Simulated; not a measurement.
# SrBa2, r2SCAN with spin-orbit coupling: a self-consistent calculation at fixed positions

Program: an electronic-structure code (development build), plane waves with its own PAW datasets. The cell is a known structure type with other elements put in, at an estimated volume. It was generated, and needn't be a real material.

## Input

Lengths are in Å, energies in eV and positions fractional. Keys for the starting density, mixing and convergence are left out.

```yaml
crystal:
  lattice:
    - [0.0, 3.843766, 3.843766]
    - [3.843766, 0.0, 3.843766]
    - [3.843766, 3.843766, 0.0]
  atoms:
    - { symbol: Sr, position: [0.0, 0.0, 0.0] }
    - { symbol: Ba, position: [0.25, 0.25, 0.25] }
    - { symbol: Ba, position: [0.75, 0.75, 0.75] }
kpoints:
  mp_grid: { grid: [4, 4, 4], shift: [0.0, 0.0, 0.0] }
magnetization:
  noncollinear: true
  spin_orbit: true
scf:
  occupations: { method: gaussian, width: 0.0144 }
hamiltonian:
  pseudopotentials: { kind: paw_fr }
  xc: r2scan
basis:
  ecutwfc: 500
```

## Result

- Free energy: -15449.0928 eV per cell, -5149.6976 eV per atom (its zero depends on the PAW datasets)
- Energy extrapolated to zero smearing: -15449.0920 eV per cell
- Valence electrons: 30
- k-points at the start of the run: 8
- Spin: spinor wavefunctions, with every site's spin moment under 0.01 μB

Electrons near each atom are the smooth valence density's integral over a sphere (radii in Å: Sr 1.40, Ba 1.40). The spheres may overlap, only waves up to 11 Å⁻¹ are summed, and the values aren't ionic charges.

| Atom | Electrons |
|---|---|
| Sr 1 | 8.29 |
| Ba 2 | 7.50 |
| Ba 3 | 7.50 |

Long-wave Fourier components of the smooth valence density, as its integral over the cell times exp(-iG·r), in electrons:

| h k l | d, Å | Re | Im |
|---|---|---|---|
| 0 1 0 | 4.438 | 6.45 | 0.00 |
| 1 0 0 | 4.438 | 6.45 | 0.00 |
| 0 0 1 | 4.438 | 6.45 | 0.00 |
| 1 1 1 | 4.438 | 6.45 | 0.00 |
| 0 1 1 | 3.844 | -3.78 | 0.00 |
| 1 0 1 | 3.844 | -3.78 | 0.00 |
| 1 1 0 | 3.844 | -3.78 | 0.00 |
| 1 -1 0 | 2.718 | 9.55 | 0.00 |
| 0 1 -1 | 2.718 | 9.55 | 0.00 |
| 1 0 -1 | 2.718 | 9.55 | 0.00 |
| 1 2 1 | 2.718 | 9.55 | 0.00 |
| 2 1 1 | 2.718 | 9.55 | 0.00 |
| 1 1 2 | 2.718 | 9.55 | 0.00 |
| 1 2 0 | 2.318 | 3.14 | 0.00 |

A later search on this cell and these settings reached a lower state, so the state above isn't the ground state.
